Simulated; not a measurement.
# AlB2Gd2, r2SCAN +U with spin-orbit coupling: a self-consistent calculation at fixed positions

Program: an electronic-structure code (development build), plane waves with its own PAW datasets. The cell is a known structure type with other elements put in, at an estimated volume. It was generated, and needn't be a real material.

## Input

Lengths are in Å, energies in eV and positions fractional. Keys for the starting density, mixing and convergence are left out.

```yaml
crystal:
  lattice:
    - [3.472365, 0.0, 0.0]
    - [1.736182, -6.561023, 0.0]
    - [0.0, 0.0, -3.415343]
  atoms:
    - { symbol: Al, position: [0.0, 0.0, 0.0] }
    - { symbol: B, position: [0.22, 0.56, 0.0] }
    - { symbol: B, position: [0.78, 0.44, 0.0] }
    - { symbol: Gd, position: [0.352, 0.296, 0.5], spin: 7, spin_axis: [0.0, 0.0, -1.0] }
    - { symbol: Gd, position: [0.648, 0.704, 0.5], spin: -7, spin_axis: [0.0, 0.0, -1.0] }
kpoints:
  mp_grid: { grid: [5, 3, 5], shift: [0.0, 0.5, 0.5] }
magnetization:
  noncollinear: true
  spin_orbit: true
scf:
  occupations: { method: cold, width: 0.0187 }
hamiltonian:
  pseudopotentials: { kind: paw_fr }
  xc: r2scan
  hubbard:
    projectors: all-electron-ortho-atomic
    sites: [{ species: Gd, l: f, u_eff: 3.57 }]
basis:
  ecutwfc: 500
```

## Result

- Free energy: -19508.6423 eV per cell, -3901.7285 eV per atom (its zero depends on the PAW datasets)
- Energy extrapolated to zero smearing: -19508.6423 eV per cell
- Valence electrons: 45
- k-points at the start of the run: 45
- Spin: spinor wavefunctions
- Total spin moment of the cell: about (0.0, 0.0, 0.0) μB

Electrons near each atom are the smooth valence density's integral over a sphere (radii in Å: Al 1.40, B 1.15, Gd 1.40). The spheres may overlap, only waves up to 11 Å⁻¹ are summed, and the values aren't ionic charges. The spin moments are the program's own, under a smooth weight round each atom that overlaps its neighbours', so an atom can show some of a neighbour's spin and they needn't add up to the total.

| Atom | Electrons | Spin moment (x, y, z), μB |
|---|---|---|
| Al 1 | 1.99 | 0.00, 0.00, 0.00 |
| B 2 | 3.03 | 0.00, 0.00, -0.04 |
| B 3 | 3.03 | 0.00, 0.00, 0.04 |
| Gd 4 | 16.07 | 0.00, 0.00, -6.81 |
| Gd 5 | 16.07 | 0.00, 0.00, 6.81 |

Eigenvalues of the Hubbard occupation matrices (spin and orbital together):

- Gd 4 4f: 0.00 0.01 0.01 0.01 0.01 0.01 0.01 1.00 1.00 1.00 1.00 1.00 1.00 1.00
- Gd 5 4f: 0.00 0.01 0.01 0.01 0.01 0.01 0.01 1.00 1.00 1.00 1.00 1.00 1.00 1.00

Long-wave Fourier components of the smooth valence density, as its integral over the cell times exp(-iG·r), in electrons:

| h k l | d, Å | Re | Im |
|---|---|---|---|
| 0 1 0 | 6.561 | -11.7 | 0.00 |
| 0 0 1 | 3.415 | -19.1 | 0.00 |
| 1 0 0 | 3.357 | -12.2 | 0.00 |
| 1 1 0 | 3.357 | -12.2 | 0.00 |
| 0 2 0 | 3.280 | -15.6 | 0.00 |
| 0 1 1 | 3.030 | 3.88 | 0.00 |
| 0 1 -1 | 3.030 | 3.88 | 0.00 |
| 1 2 0 | 2.720 | 16.7 | 0.00 |
| 1 -1 0 | 2.720 | 16.7 | 0.00 |
| 1 0 1 | 2.394 | 10.2 | 0.00 |
| 1 0 -1 | 2.394 | 10.2 | 0.00 |
| 1 1 1 | 2.394 | 10.2 | 0.00 |
| 1 1 -1 | 2.394 | 10.2 | 0.00 |
| 0 2 1 | 2.366 | 14.9 | 0.00 |

This state isn't known to be the ground state.
